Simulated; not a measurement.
# Nb2O8Tb2, PBE: a self-consistent calculation at fixed positions

Program: an electronic-structure code (development build), plane waves with its own PAW datasets. The cell is a slab in vacuum. It was generated, and needn't be a real material.

## Input

Lengths are in Å, energies in eV and positions fractional. Keys for the starting density, mixing and convergence are left out.

```yaml
crystal:
  lattice:
    - [5.223316, 0.0, 0.0]
    - [2.549949, 5.865587, 0.0]
    - [0.0, 0.0, 14.221628]
  atoms:
    - { symbol: Nb, position: [0.633234, 0.237934, 0.017592] }
    - { symbol: Nb, position: [0.284533, 0.897037, 0.085467] }
    - { symbol: O, position: [0.714123, 0.405416, 0.289443] }
    - { symbol: O, position: [0.420673, 0.203548, 0.121871] }
    - { symbol: O, position: [0.964674, 0.099479, 0.142923] }
    - { symbol: O, position: [0.25771, 0.298416, 0.313929] }
    - { symbol: O, position: [0.089524, 0.728754, 0.264403] }
    - { symbol: O, position: [0.755589, 0.452474, 0.03327] }
    - { symbol: O, position: [0.57758, 0.785649, 0.16828] }
    - { symbol: O, position: [0.15261, 0.664875, 0.073465] }
    - { symbol: Tb, position: [0.983204, 0.464621, 0.176346] }
    - { symbol: Tb, position: [0.687827, 0.043455, 0.259212] }
kpoints:
  mp_grid: { grid: [4, 3, 1], shift: [0.0, 0.5, 0.0] }
magnetization:
  spin_polarized: false
scf:
  occupations: { method: fermi_dirac }
  lower_state_search: "off"
hamiltonian:
  pseudopotentials: { kind: paw }
  xc: pbe
basis:
  ecutwfc: 420
```

## Result

- Free energy: -33522.1374 eV per cell, -2793.5115 eV per atom (its zero depends on the PAW datasets)
- Energy extrapolated to zero smearing: -33521.3616 eV per cell
- Valence electrons: 112
- k-points at the start of the run: 7
- Spin: not polarised

Electrons near each atom are the smooth valence density's integral over a sphere (radii in Å: Nb 1.40, O 0.95, Tb 1.40). The spheres may overlap, only waves up to 11 Å⁻¹ are summed, and the values aren't ionic charges.

| Atom | Electrons |
|---|---|
| Nb 1 | 11.86 |
| Nb 2 | 12.11 |
| O 3 | 5.38 |
| O 4 | 5.72 |
| O 5 | 5.76 |
| O 6 | 5.36 |
| O 7 | 5.43 |
| O 8 | 5.74 |
| O 9 | 5.75 |
| O 10 | 5.65 |
| Tb 11 | 16.93 |
| Tb 12 | 16.87 |

Long-wave Fourier components of the smooth valence density, as its integral over the cell times exp(-iG·r), in electrons:

| h k l | d, Å | Re | Im |
|---|---|---|---|
| 0 0 1 | 14.222 | 47.8 | -77.7 |
| 0 0 2 | 7.111 | -20.8 | -39.1 |
| 0 1 0 | 5.866 | 0.73 | -14.8 |
| 0 1 1 | 5.423 | -8.64 | -6.11 |
| 0 1 -1 | 5.423 | 6.31 | -2.16 |
| 1 0 0 | 4.790 | 3.23 | 12.1 |
| 1 1 0 | 4.753 | -3.04 | 8.62 |
| 0 0 3 | 4.740 | -1.88 | 1.24 |
| 1 0 1 | 4.540 | 8.46 | -5.50 |
| 1 0 -1 | 4.540 | -9.17 | 8.50 |
| 0 1 2 | 4.525 | 0.82 | -0.02 |
| 0 1 -2 | 4.525 | -7.50 | -0.80 |
| 1 1 1 | 4.508 | 14.6 | 5.49 |
| 1 1 -1 | 4.508 | -2.16 | -15.5 |

This state isn't known to be the ground state.
